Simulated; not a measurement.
# Zr8Rh3Fe3, PBE: a self-consistent calculation at fixed positions

Program: an electronic-structure code (development build), plane waves with its own PAW datasets. The cell is a stack of two films. It was generated, and needn't be a real material.

## Input

Lengths are in Å, energies in eV and positions fractional. Keys for the starting density, mixing and convergence are left out.

```yaml
crystal:
  lattice:
    - [4.664552, -0.005377, -0.002085]
    - [0.003562, -3.096648, 0.005531]
    - [-0.008372, -0.033525, 18.623047]
  atoms:
    - { symbol: Zr, position: [0.101431, 0.787819, 0.063324] }
    - { symbol: Zr, position: [0.101195, 0.254577, 0.217953] }
    - { symbol: Zr, position: [0.125312, 0.816421, 0.380593] }
    - { symbol: Zr, position: [0.134017, 0.283496, 0.545884] }
    - { symbol: Zr, position: [0.634077, 0.259662, 0.112823] }
    - { symbol: Zr, position: [0.584059, 0.788942, 0.267443] }
    - { symbol: Zr, position: [0.615056, 0.305236, 0.433919] }
    - { symbol: Zr, position: [0.659519, 0.755204, 0.591295] }
    - { symbol: Rh, position: [0.458353, 0.130475, 0.720487] }
    - { symbol: Rh, position: [0.968496, 0.099106, 0.830412] }
    - { symbol: Rh, position: [0.474558, 0.134903, 0.9363] }
    - { symbol: Fe, position: [0.973719, 0.624837, 0.731094] }
    - { symbol: Fe, position: [0.471645, 0.583338, 0.834262] }
    - { symbol: Fe, position: [0.959084, 0.55009, 0.934304] }
kpoints:
  mp_grid: { grid: [4, 6, 1], shift: [0.5, 0.0, 0.5] }
magnetization:
  spin_polarized: false
scf:
  occupations: { method: fermi_dirac }
  lower_state_search: "off"
hamiltonian:
  pseudopotentials: { kind: paw }
  xc: pbe
basis:
  ecutwfc: 420
```

## Result

- Free energy: -66114.8736 eV per cell, -4722.4910 eV per atom (its zero depends on the PAW datasets)
- Energy extrapolated to zero smearing: -66114.4095 eV per cell
- Valence electrons: 195
- k-points at the start of the run: 12
- Spin: not polarised

Electrons near each atom are the smooth valence density's integral over a sphere (radii in Å: Zr 1.40, Rh 1.40, Fe 1.40). The spheres may overlap, only waves up to 11 Å⁻¹ are summed, and the values aren't ionic charges.

| Atom | Electrons |
|---|---|
| Zr 1 | 10.22 |
| Zr 2 | 10.26 |
| Zr 3 | 10.18 |
| Zr 4 | 10.20 |
| Zr 5 | 10.24 |
| Zr 6 | 10.21 |
| Zr 7 | 10.19 |
| Zr 8 | 10.20 |
| Rh 9 | 16.06 |
| Rh 10 | 16.29 |
| Rh 11 | 16.12 |
| Fe 12 | 15.53 |
| Fe 13 | 15.67 |
| Fe 14 | 15.63 |

Long-wave Fourier components of the smooth valence density, as its integral over the cell times exp(-iG·r), in electrons:

| h k l | d, Å | Re | Im |
|---|---|---|---|
| 0 0 1 | 18.623 | 21.5 | 35.1 |
| 0 0 2 | 9.312 | -14.0 | 22.9 |
| 0 0 3 | 6.208 | -12.3 | 0.95 |
| 1 0 0 | 4.665 | 1.22 | 1.22 |
| 0 0 4 | 4.656 | 1.61 | 5.78 |
| 1 0 -1 | 4.526 | 6.26 | -0.10 |
| 1 0 1 | 4.524 | 2.25 | -0.60 |
| 1 0 -2 | 4.172 | -0.70 | 0.62 |
| 1 0 2 | 4.169 | 4.58 | 0.65 |
| 1 0 -3 | 3.731 | 1.02 | 1.73 |
| 1 0 3 | 3.728 | -4.02 | -5.81 |
| 0 0 5 | 3.725 | -6.71 | 12.2 |
| 1 0 -4 | 3.297 | 7.61 | -0.95 |
| 1 0 4 | 3.294 | 3.49 | -11.5 |

This state isn't known to be the ground state.
